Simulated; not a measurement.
# Lu2Br6, PBE: a self-consistent calculation at fixed positions

Program: an electronic-structure code (development build), plane waves with its own PAW datasets. The cell is a known structure type with other elements put in, then strained and with its atoms displaced. It was generated, and needn't be a real material.

## Input

Lengths are in Å, energies in eV and positions fractional. Keys for the starting density, mixing and convergence are left out.

```yaml
crystal:
  lattice:
    - [4.133822, 6.880334, 0.022788]
    - [-4.094845, 6.85783, -0.082663]
    - [0.058367, -0.019133, 4.375096]
  atoms:
    - { symbol: Lu, position: [0.37341, 0.283901, 0.238632] }
    - { symbol: Lu, position: [0.682557, 0.659517, 0.744212] }
    - { symbol: Br, position: [0.366086, 0.868237, 0.165604] }
    - { symbol: Br, position: [0.108508, 0.284471, 0.807659] }
    - { symbol: Br, position: [0.677536, 0.395757, 0.200802] }
    - { symbol: Br, position: [0.61528, 0.100299, 0.774561] }
    - { symbol: Br, position: [0.897505, 0.702455, 0.156704] }
    - { symbol: Br, position: [0.276711, 0.628431, 0.730894] }
kpoints:
  mp_grid: { grid: [3, 3, 4], shift: [0.0, 0.0, 0.5] }
magnetization:
  spin_polarized: false
scf:
  occupations: { method: fermi_dirac }
  lower_state_search: "off"
hamiltonian:
  pseudopotentials: { kind: paw }
  xc: pbe
basis:
  ecutwfc: 420
```

## Result

- Free energy: -46175.5595 eV per cell, -5771.9449 eV per atom (its zero depends on the PAW datasets)
- Energy extrapolated to zero smearing: -46175.5595 eV per cell
- Valence electrons: 92
- k-points at the start of the run: 18
- Spin: not polarised

Electrons near each atom are the smooth valence density's integral over a sphere (radii in Å: Lu 1.40, Br 1.40). The spheres may overlap, only waves up to 11 Å⁻¹ are summed, and the values aren't ionic charges.

| Atom | Electrons |
|---|---|
| Lu 1 | 22.59 |
| Lu 2 | 22.60 |
| Br 3 | 6.05 |
| Br 4 | 6.08 |
| Br 5 | 6.10 |
| Br 6 | 6.14 |
| Br 7 | 6.13 |
| Br 8 | 6.04 |

Long-wave Fourier components of the smooth valence density, as its integral over the cell times exp(-iG·r), in electrons:

| h k l | d, Å | Re | Im |
|---|---|---|---|
| 1 0 0 | 7.076 | -27.9 | 3.16 |
| 0 1 0 | 7.040 | -20.1 | -1.57 |
| 1 1 0 | 6.869 | -24.6 | 0.28 |
| 0 0 1 | 4.374 | 8.96 | 1.31 |
| 1 -1 0 | 4.113 | 27.6 | -14.0 |
| 2 1 0 | 4.011 | 26.3 | -7.63 |
| 1 2 0 | 3.991 | 31.2 | 7.95 |
| 0 1 -1 | 3.761 | 28.4 | 3.84 |
| 1 0 1 | 3.751 | -24.3 | 5.47 |
| 1 1 -1 | 3.704 | -27.3 | 1.36 |
| 1 0 -1 | 3.691 | 24.0 | -6.64 |
| 1 1 1 | 3.675 | 22.0 | -1.58 |
| 0 1 1 | 3.671 | -27.5 | -6.07 |
| 2 0 0 | 3.538 | -16.5 | 2.98 |

This state isn't known to be the ground state.
